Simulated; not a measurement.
# O4N4Nb4, a composed functional: a self-consistent calculation at fixed positions

Program: an electronic-structure code (development build), plane waves with its own PAW datasets. The cell matches entry 1525453 of the Crystallography Open Database, at 1.010 times its volume per atom.

## Input

Lengths are in Å, energies in eV and positions fractional. Keys for the starting density, mixing and convergence are left out.

```yaml
crystal:
  lattice:
    - [4.987198, 0.0, 0.0]
    - [0.0, 5.050416, 0.0]
    - [-0.925471, 0.0, 5.128134]
  atoms:
    - { symbol: O, position: [0.0636, 0.3244, 0.3476] }
    - { symbol: O, position: [0.9364, 0.8244, 0.1524] }
    - { symbol: O, position: [0.9364, 0.6756, 0.6524] }
    - { symbol: O, position: [0.0636, 0.1756, 0.8476] }
    - { symbol: "N", position: [0.4402, 0.7546, 0.4782] }
    - { symbol: "N", position: [0.5598, 0.2546, 0.0218] }
    - { symbol: "N", position: [0.5598, 0.2454, 0.5218] }
    - { symbol: "N", position: [0.4402, 0.7454, 0.9782] }
    - { symbol: Nb, position: [0.2911, 0.0472, 0.2151] }
    - { symbol: Nb, position: [0.7089, 0.5472, 0.2849] }
    - { symbol: Nb, position: [0.7089, 0.9528, 0.7849] }
    - { symbol: Nb, position: [0.2911, 0.4528, 0.7151] }
kpoints:
  mp_grid: { grid: [4, 4, 4], shift: [0.5, 0.5, 0.0] }
magnetization:
  spin_polarized: false
scf:
  occupations: { method: methfessel_paxton, width: 0.01 }
  lower_state_search: "off"
hamiltonian:
  pseudopotentials: { kind: paw }
  xc: { exchange: { slater: 0.44, rpbe: 0.56 }, correlation: lda }
basis:
  ecutwfc: 420
```

## Result

- Free energy: -21950.6274 eV per cell, -1829.2189 eV per atom (its zero depends on the PAW datasets)
- Energy extrapolated to zero smearing: -21950.6274 eV per cell
- Valence electrons: 96
- k-points at the start of the run: 16
- Spin: not polarised

Electrons near each atom are the smooth valence density's integral over a sphere (radii in Å: O 0.95, N 1.02, Nb 1.40). The spheres may overlap, only waves up to 11 Å⁻¹ are summed, and the values aren't ionic charges.

| Atom | Electrons |
|---|---|
| O 1 | 5.79 |
| O 2 | 5.79 |
| O 3 | 5.79 |
| O 4 | 5.79 |
| N 5 | 5.08 |
| N 6 | 5.08 |
| N 7 | 5.08 |
| N 8 | 5.08 |
| Nb 9 | 11.78 |
| Nb 10 | 11.78 |
| Nb 11 | 11.78 |
| Nb 12 | 11.78 |

Long-wave Fourier components of the smooth valence density, as its integral over the cell times exp(-iG·r), in electrons:

| h k l | d, Å | Re | Im |
|---|---|---|---|
| 1 0 0 | 4.908 | -6.38 | 0.00 |
| 0 1 1 | 3.598 | 11.2 | 0.00 |
| 0 1 -1 | 3.598 | 11.2 | 0.00 |
| 1 1 0 | 3.520 | -9.78 | 0.00 |
| 1 -1 0 | 3.520 | 9.78 | 0.00 |
| 1 1 -1 | 3.091 | 25.4 | 0.00 |
| 1 -1 -1 | 3.091 | 25.4 | 0.00 |
| 1 1 1 | 2.744 | -16.2 | 0.00 |
| 1 -1 1 | 2.744 | -16.2 | 0.00 |
| 0 0 2 | 2.564 | -13.8 | 0.00 |
| 0 2 0 | 2.525 | -3.50 | 0.00 |
| 1 0 -2 | 2.459 | -8.66 | 0.00 |
| 2 0 0 | 2.454 | 1.11 | 0.00 |
| 0 1 2 | 2.286 | 6.91 | 0.00 |

This state isn't known to be the ground state.
